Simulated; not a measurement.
# Sr2F2Cl2, PBEsol: a self-consistent calculation at fixed positions

Program: an electronic-structure code (development build), plane waves with its own PAW datasets. The cell is strained, with displaced atoms. It was generated, and needn't be a real material.

## Input

Lengths are in Å, energies in eV and positions fractional. Keys for the starting density, mixing and convergence are left out.

```yaml
crystal:
  lattice:
    - [4.262232, 0.028752, 0.010014]
    - [0.028752, 4.101189, -0.048586]
    - [0.016888, -0.081935, 7.056329]
  atoms:
    - { symbol: Sr, position: [0.245339, 0.231538, 0.165335] }
    - { symbol: Sr, position: [0.735397, 0.71248, 0.752962] }
    - { symbol: F, position: [0.682243, 0.277888, 0.986268] }
    - { symbol: F, position: [0.211116, 0.771548, 0.037554] }
    - { symbol: Cl, position: [0.271418, 0.245476, 0.657475] }
    - { symbol: Cl, position: [0.727018, 0.758896, 0.407207] }
kpoints:
  mp_grid: { grid: [4, 5, 3], shift: [0.5, 0.0, 0.0] }
magnetization:
  spin_polarized: false
scf:
  occupations: { method: fermi_dirac }
  lower_state_search: "off"
hamiltonian:
  pseudopotentials: { kind: paw }
  xc: pbesol
basis:
  ecutwfc: 420
```

## Result

- Free energy: -10719.5432 eV per cell, -1786.5905 eV per atom (its zero depends on the PAW datasets)
- Energy extrapolated to zero smearing: -10719.5432 eV per cell
- Valence electrons: 48
- k-points at the start of the run: 30
- Spin: not polarised

Electrons near each atom are the smooth valence density's integral over a sphere (radii in Å: Sr 1.40, F 0.96, Cl 1.28). The spheres may overlap, only waves up to 11 Å⁻¹ are summed, and the values aren't ionic charges.

| Atom | Electrons |
|---|---|
| Sr 1 | 8.20 |
| Sr 2 | 8.12 |
| F 3 | 6.71 |
| F 4 | 6.74 |
| Cl 5 | 6.24 |
| Cl 6 | 6.29 |

Long-wave Fourier components of the smooth valence density, as its integral over the cell times exp(-iG·r), in electrons:

| h k l | d, Å | Re | Im |
|---|---|---|---|
| 0 0 1 | 7.055 | 9.05 | 1.91 |
| 1 0 0 | 4.262 | -2.91 | -0.39 |
| 0 1 0 | 4.100 | -0.60 | -0.07 |
| 1 0 1 | 3.656 | -6.41 | -5.69 |
| 1 0 -1 | 3.640 | 6.13 | -2.90 |
| 0 1 -1 | 3.582 | 1.99 | -1.94 |
| 0 0 2 | 3.527 | 3.06 | -6.32 |
| 0 1 1 | 3.509 | -2.40 | -6.17 |
| 1 1 0 | 2.975 | -5.13 | -0.12 |
| 1 -1 0 | 2.934 | 6.23 | -6.04 |
| 1 1 -1 | 2.755 | 11.9 | 3.64 |
| 1 -1 1 | 2.729 | -10.2 | -3.11 |
| 1 1 1 | 2.728 | 12.6 | -0.49 |
| 1 0 2 | 2.724 | -13.1 | -0.56 |

This state isn't known to be the ground state.
